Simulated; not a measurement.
# TeO2La2, r2SCAN: a self-consistent calculation at fixed positions

Program: an electronic-structure code (development build), plane waves with its own PAW datasets. The cell is a known structure type with other elements put in, at an estimated volume. It was generated, and needn't be a real material.

## Input

Lengths are in Å, energies in eV and positions fractional. Keys for the starting density, mixing and convergence are left out.

```yaml
crystal:
  lattice:
    - [0.0, 3.944222, 0.0]
    - [3.944222, 0.0, 0.0]
    - [1.972111, 1.972111, -6.23986]
  atoms:
    - { symbol: Te, position: [0.0, 0.0, 0.0] }
    - { symbol: O, position: [0.25, 0.75, 0.5] }
    - { symbol: O, position: [0.75, 0.25, 0.5] }
    - { symbol: La, position: [0.33969, 0.33969, 0.32062] }
    - { symbol: La, position: [0.66031, 0.66031, 0.67938] }
kpoints:
  mp_grid: { grid: [5, 5, 3], shift: [0.0, 0.0, 0.0] }
magnetization:
  spin_polarized: false
scf:
  occupations: { method: fermi_dirac }
  lower_state_search: "off"
hamiltonian:
  pseudopotentials: { kind: paw }
  xc: r2scan
basis:
  ecutwfc: 500
```

## Result

- Free energy: -20671.7833 eV per cell, -4134.3567 eV per atom (its zero depends on the PAW datasets)
- Energy extrapolated to zero smearing: -20671.7833 eV per cell
- Valence electrons: 50
- k-points at the start of the run: 24
- Spin: not polarised

Electrons near each atom are the smooth valence density's integral over a sphere (radii in Å: Te 1.40, O 0.95, La 1.40). The spheres may overlap, only waves up to 11 Å⁻¹ are summed, and the values aren't ionic charges.

| Atom | Electrons |
|---|---|
| Te 1 | 14.31 |
| O 2 | 5.85 |
| O 3 | 5.85 |
| La 4 | 8.44 |
| La 5 | 8.44 |

Long-wave Fourier components of the smooth valence density, as its integral over the cell times exp(-iG·r), in electrons:

| h k l | d, Å | Re | Im |
|---|---|---|---|
| 0 0 1 | 6.240 | -4.60 | 0.00 |
| 0 1 0 | 3.761 | 5.35 | 0.00 |
| 0 1 1 | 3.761 | 5.35 | 0.00 |
| 1 0 0 | 3.761 | 5.35 | 0.00 |
| 1 0 1 | 3.761 | 5.35 | 0.00 |
| 0 0 2 | 3.120 | 13.7 | 0.00 |
| 0 1 -1 | 2.862 | 16.5 | 0.00 |
| 1 0 -1 | 2.862 | 16.5 | 0.00 |
| 0 1 2 | 2.862 | 16.5 | 0.00 |
| 1 0 2 | 2.862 | 16.5 | 0.00 |
| 1 1 1 | 2.789 | 7.15 | 0.00 |
| 1 -1 0 | 2.789 | 7.15 | 0.00 |
| 1 1 0 | 2.546 | 13.6 | 0.00 |
| 1 1 2 | 2.546 | 13.6 | 0.00 |

This state isn't known to be the ground state.
